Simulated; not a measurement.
# Li2K2Se2, a composed functional: a self-consistent calculation at fixed positions

Program: an electronic-structure code (development build), plane waves with its own PAW datasets. The cell is strained, with displaced atoms. It was generated, and needn't be a real material.

## Input

Lengths are in Å, energies in eV and positions fractional. Keys for the starting density, mixing and convergence are left out.

```yaml
crystal:
  lattice:
    - [4.538523, 0.003936, -0.011346]
    - [0.003936, 4.566039, 0.006946]
    - [-0.018189, 0.011135, 7.244513]
  atoms:
    - { symbol: Li, position: [0.726381, 0.279804, 0.99881] }
    - { symbol: Li, position: [0.218109, 0.702977, 0.022933] }
    - { symbol: K, position: [0.286374, 0.259278, 0.633466] }
    - { symbol: K, position: [0.723376, 0.730487, 0.359747] }
    - { symbol: Se, position: [0.289229, 0.275871, 0.188149] }
    - { symbol: Se, position: [0.721331, 0.696383, 0.789284] }
kpoints:
  mp_grid: { grid: [4, 4, 3], shift: [0.0, 0.0, 0.5] }
magnetization:
  spin_polarized: false
scf:
  occupations: { method: cold, width: 0.2564 }
  lower_state_search: "off"
hamiltonian:
  pseudopotentials: { kind: paw }
  xc: { exchange: r2scan, correlation: pbe }
basis:
  ecutwfc: 500
```

## Result

- Free energy: -14458.8696 eV per cell, -2409.8116 eV per atom (its zero depends on the PAW datasets)
- Energy extrapolated to zero smearing: -14458.8696 eV per cell
- Valence electrons: 56
- k-points at the start of the run: 26
- Spin: not polarised

Electrons near each atom are the smooth valence density's integral over a sphere (radii in Å: Li 1.40, K 1.40, Se 1.40). The spheres may overlap, only waves up to 11 Å⁻¹ are summed, and the values aren't ionic charges.

| Atom | Electrons |
|---|---|
| Li 1 | 2.77 |
| Li 2 | 2.72 |
| K 3 | 7.86 |
| K 4 | 7.87 |
| Se 5 | 15.14 |
| Se 6 | 15.09 |

Long-wave Fourier components of the smooth valence density, as the integral over the cell of the density times exp(-iG·r), in electrons:

| h k l | d, Å | Re | Im |
|---|---|---|---|
| 0 0 1 | 7.244 | 4.40 | 0.15 |
| 0 1 0 | 4.566 | -9.03 | -0.70 |
| 1 0 0 | 4.538 | -8.27 | 0.29 |
| 0 1 1 | 3.868 | -15.9 | -3.45 |
| 0 1 -1 | 3.857 | 11.7 | 0.09 |
| 1 0 -1 | 3.855 | 14.7 | -1.80 |
| 1 0 1 | 3.837 | -14.8 | -1.05 |
| 0 0 2 | 3.622 | -17.5 | -3.43 |
| 1 1 0 | 3.222 | -27.3 | -0.29 |
| 1 -1 0 | 3.216 | 29.7 | -3.88 |
| 1 -1 -1 | 2.946 | -4.96 | -1.18 |
| 1 1 -1 | 2.945 | -3.55 | 1.08 |
| 1 1 1 | 2.942 | 10.8 | 1.09 |
| 1 -1 1 | 2.933 | -1.64 | -0.33 |

This state isn't known to be the ground state.
